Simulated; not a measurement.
# SrBr, a composed functional: a self-consistent calculation at fixed positions

Program: an electronic-structure code (development build), plane waves with its own PAW datasets. The cell is a known structure type with other elements put in, at an estimated volume. It was generated, and needn't be a real material.

## Input

Lengths are in Å, energies in eV and positions fractional. Keys for the starting density, mixing and convergence are left out.

```yaml
crystal:
  lattice:
    - [0.0, 3.201976, 3.201976]
    - [3.201976, 0.0, 3.201976]
    - [3.201976, 3.201976, 0.0]
  atoms:
    - { symbol: Sr, position: [0.0, 0.0, 0.0] }
    - { symbol: Br, position: [0.5, 0.5, 0.5] }
kpoints:
  mp_grid: { grid: [5, 5, 5], shift: [0.0, 0.0, 0.0] }
magnetization:
  spin_polarized: false
scf:
  occupations: { method: fermi_dirac }
  lower_state_search: "off"
hamiltonian:
  pseudopotentials: { kind: paw }
  xc: { exchange: r2scan, correlation: pbe }
basis:
  ecutwfc: 500
```

## Result

- Free energy: -6350.1663 eV per cell, -3175.0831 eV per atom (its zero depends on the PAW datasets)
- Energy extrapolated to zero smearing: -6350.1455 eV per cell
- Valence electrons: 17
- k-points at the start of the run: 10
- Spin: not polarised

Electrons near each atom are the smooth valence density's integral over a sphere (radii in Å: Sr 1.40, Br 1.40). The spheres may overlap, only waves up to 11 Å⁻¹ are summed, and the values aren't ionic charges.

| Atom | Electrons |
|---|---|
| Sr 1 | 8.03 |
| Br 2 | 6.16 |

Long-wave Fourier components of the smooth valence density, as its integral over the cell times exp(-iG·r), in electrons:

| h k l | d, Å | Re | Im |
|---|---|---|---|
| 0 0 1 | 3.697 | 1.77 | 0.00 |
| 0 1 0 | 3.697 | 1.77 | 0.00 |
| 1 0 0 | 3.697 | 1.77 | 0.00 |
| 1 1 1 | 3.697 | 1.77 | 0.00 |
| 0 1 1 | 3.202 | 8.13 | 0.00 |
| 1 0 1 | 3.202 | 8.13 | 0.00 |
| 1 1 0 | 3.202 | 8.13 | 0.00 |
| 0 1 -1 | 2.264 | 4.40 | 0.00 |
| 1 0 -1 | 2.264 | 4.40 | 0.00 |
| 1 1 2 | 2.264 | 4.40 | 0.00 |
| 1 2 1 | 2.264 | 4.40 | 0.00 |
| 1 -1 0 | 2.264 | 4.40 | 0.00 |
| 2 1 1 | 2.264 | 4.40 | 0.00 |
| 0 1 2 | 1.931 | 1.55 | 0.00 |

This state isn't known to be the ground state.
